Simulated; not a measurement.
# Rb, a composed functional: a self-consistent calculation at fixed positions

Program: an electronic-structure code (development build), plane waves with its own PAW datasets. The cell is a known structure type with other elements put in, at an estimated volume. It was generated, and needn't be a real material.

## Input

Lengths are in Å, energies in eV and positions fractional. Keys for the starting density, mixing and convergence are left out.

```yaml
crystal:
  lattice:
    - [0.0, 3.218508, 3.218508]
    - [3.218508, 0.0, 3.218508]
    - [3.218508, 3.218508, 0.0]
  atoms:
    - { symbol: Rb, position: [0.0, 0.0, 0.0] }
kpoints:
  mp_grid: { grid: [3, 3, 3], shift: [0, 0, 0] }
magnetization:
  spin_polarized: false
scf:
  occupations: { method: gaussian, width: 0.0116 }
hamiltonian:
  pseudopotentials: { kind: paw }
  xc: { preset: r2scan0, exx: 0.123 }
basis:
  ecutwfc: 500
```

## Result

The hybrid ran on the mesh above. Its free energy and density were then corrected to a 5×5×5 mesh, by adding the change that an r2SCAN run showed between the two meshes.

- Free energy: -3277.7784 eV per cell, -3277.7784 eV per atom (its zero depends on the PAW datasets)
- Valence electrons: 9
- k-points at the start of the run: 4
- Spin: not polarised

Electrons near each atom are the smooth valence density's integral over a sphere (radii in Å: Rb 1.40). The spheres may overlap, only waves up to 11 Å⁻¹ are summed, and the values aren't ionic charges.

| Atom | Electrons |
|---|---|
| Rb 1 | 7.45 |

Long-wave Fourier components of the smooth valence density, as its integral over the cell times exp(-iG·r), in electrons:

| h k l | d, Å | Re | Im |
|---|---|---|---|
| 0 0 1 | 3.716 | 5.18 | 0.00 |
| 0 1 0 | 3.716 | 5.18 | 0.00 |
| 1 0 0 | 3.716 | 5.18 | 0.00 |
| 1 1 1 | 3.716 | 5.18 | 0.00 |
| 0 1 1 | 3.219 | 4.53 | 0.00 |
| 1 0 1 | 3.219 | 4.53 | 0.00 |
| 1 1 0 | 3.219 | 4.53 | 0.00 |
| 0 1 -1 | 2.276 | 2.62 | 0.00 |
| 1 0 -1 | 2.276 | 2.62 | 0.00 |
| 1 1 2 | 2.276 | 2.62 | 0.00 |
| 1 -1 0 | 2.276 | 2.62 | 0.00 |
| 1 2 1 | 2.276 | 2.62 | 0.00 |
| 2 1 1 | 2.276 | 2.62 | 0.00 |
| 1 1 -1 | 1.941 | 1.68 | 0.00 |

This state isn't known to be the ground state.
